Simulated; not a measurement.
# F12Mn2Rb4Na2, r2SCAN: a self-consistent calculation at fixed positions

Program: an electronic-structure code (development build), plane waves with its own PAW datasets. The cell is strained, with displaced atoms. It was generated, and needn't be a real material.

## Input

Lengths are in Å, energies in eV and positions fractional. Keys for the starting density, mixing and convergence are left out.

```yaml
crystal:
  lattice:
    - [-2.95676, 3.088763, 4.353673]
    - [6.013541, -0.046074, 0.099786]
    - [2.864612, 9.101904, -4.304332]
  atoms:
    - { symbol: F, position: [0.325994, 0.184944, 0.893806] }
    - { symbol: F, position: [0.880961, 0.270368, 0.372537] }
    - { symbol: F, position: [0.132513, 0.72009, 0.604966] }
    - { symbol: F, position: [0.649023, 0.777533, 0.112017] }
    - { symbol: Mn, position: [0.014795, 0.019972, 0.002415], spin: 4.5 }
    - { symbol: Mn, position: [0.485503, 0.008947, 0.494689], spin: 4.5 }
    - { symbol: Rb, position: [0.13831, 0.254929, 0.640656] }
    - { symbol: Rb, position: [0.66744, 0.271521, 0.13495] }
    - { symbol: Rb, position: [0.369914, 0.719008, 0.883893] }
    - { symbol: Rb, position: [0.847471, 0.708016, 0.379882] }
    - { symbol: F, position: [0.135641, 0.243878, 0.091725] }
    - { symbol: F, position: [0.604813, 0.175661, 0.607049] }
    - { symbol: F, position: [0.133219, 0.820033, 0.097773] }
    - { symbol: F, position: [0.621221, 0.798092, 0.595564] }
    - { symbol: F, position: [0.388282, 0.796742, 0.390556] }
    - { symbol: F, position: [0.8922, 0.808683, 0.874171] }
    - { symbol: F, position: [0.407148, 0.212795, 0.382983] }
    - { symbol: F, position: [0.893747, 0.20765, 0.900734] }
    - { symbol: Na, position: [0.251452, 0.490015, 0.282218] }
    - { symbol: Na, position: [0.760683, 0.491686, 0.735484] }
kpoints:
  mp_grid: { grid: [4, 4, 2], shift: [0.5, 0.5, 0.0] }
magnetization:
  spin_polarized: true
scf:
  occupations: { method: fermi_dirac, width: 0.1078 }
hamiltonian:
  pseudopotentials: { kind: paw }
  xc: r2scan
basis:
  ecutwfc: 500
```

## Result

- Free energy: -33637.5052 eV per cell, -1681.8753 eV per atom (its zero depends on the PAW datasets)
- Energy extrapolated to zero smearing: -33637.4926 eV per cell
- Valence electrons: 168
- k-points at the start of the run: 16
- Spin: collinear
- Total spin moment of the cell: about 8.0 μB

Electrons near each atom are the smooth valence density's integral over a sphere (radii in Å: F 0.96, Mn 1.40, Rb 1.40, Na 1.40). The spheres may overlap, only waves up to 11 Å⁻¹ are summed, and the values aren't ionic charges. The spin moments are the program's own, from other spheres that don't overlap.

| Atom | Electrons | Spin moment, μB |
|---|---|---|
| F 1 | 6.78 | 0.09 |
| F 2 | 6.74 | 0.04 |
| F 3 | 6.74 | 0.07 |
| F 4 | 6.72 | 0.05 |
| Mn 5 | 16.24 | 3.03 |
| Mn 6 | 16.28 | 3.01 |
| Rb 7 | 7.46 | 0.00 |
| Rb 8 | 7.46 | 0.00 |
| Rb 9 | 7.46 | 0.00 |
| Rb 10 | 7.46 | 0.00 |
| F 11 | 6.82 | 0.06 |
| F 12 | 6.84 | 0.05 |
| F 13 | 6.78 | 0.02 |
| F 14 | 6.74 | 0.01 |
| F 15 | 6.80 | 0.03 |
| F 16 | 6.73 | 0.01 |
| F 17 | 6.83 | 0.06 |
| F 18 | 6.79 | 0.02 |
| Na 19 | 8.42 | 0.00 |
| Na 20 | 8.25 | 0.00 |

Long-wave Fourier components of the smooth valence density, as the integral over the cell of the density times exp(-iG·r), in electrons:

| h k l | d, Å | Re | Im |
|---|---|---|---|
| 0 0 1 | 9.973 | -1.28 | -1.05 |
| 1 0 0 | 5.293 | 1.70 | -2.87 |
| 0 1 1 | 5.173 | 3.93 | -0.71 |
| 1 -1 0 | 5.144 | -2.73 | 1.10 |
| 0 1 0 | 5.038 | 22.6 | -3.41 |
| 1 0 1 | 5.027 | 24.6 | 1.20 |
| 0 0 2 | 4.987 | 26.0 | 3.41 |
| 1 -1 -1 | 4.884 | 28.6 | 1.12 |
| 1 0 -1 | 4.389 | 40.5 | -5.73 |
| 1 -1 1 | 4.313 | 43.5 | 4.81 |
| 0 1 2 | 4.247 | 42.9 | 0.45 |
| 0 1 -1 | 4.031 | 6.95 | -5.39 |
| 1 0 2 | 3.966 | 3.87 | -5.44 |
| 1 -1 -2 | 3.888 | 0.88 | 0.11 |

This state isn't known to be the ground state.
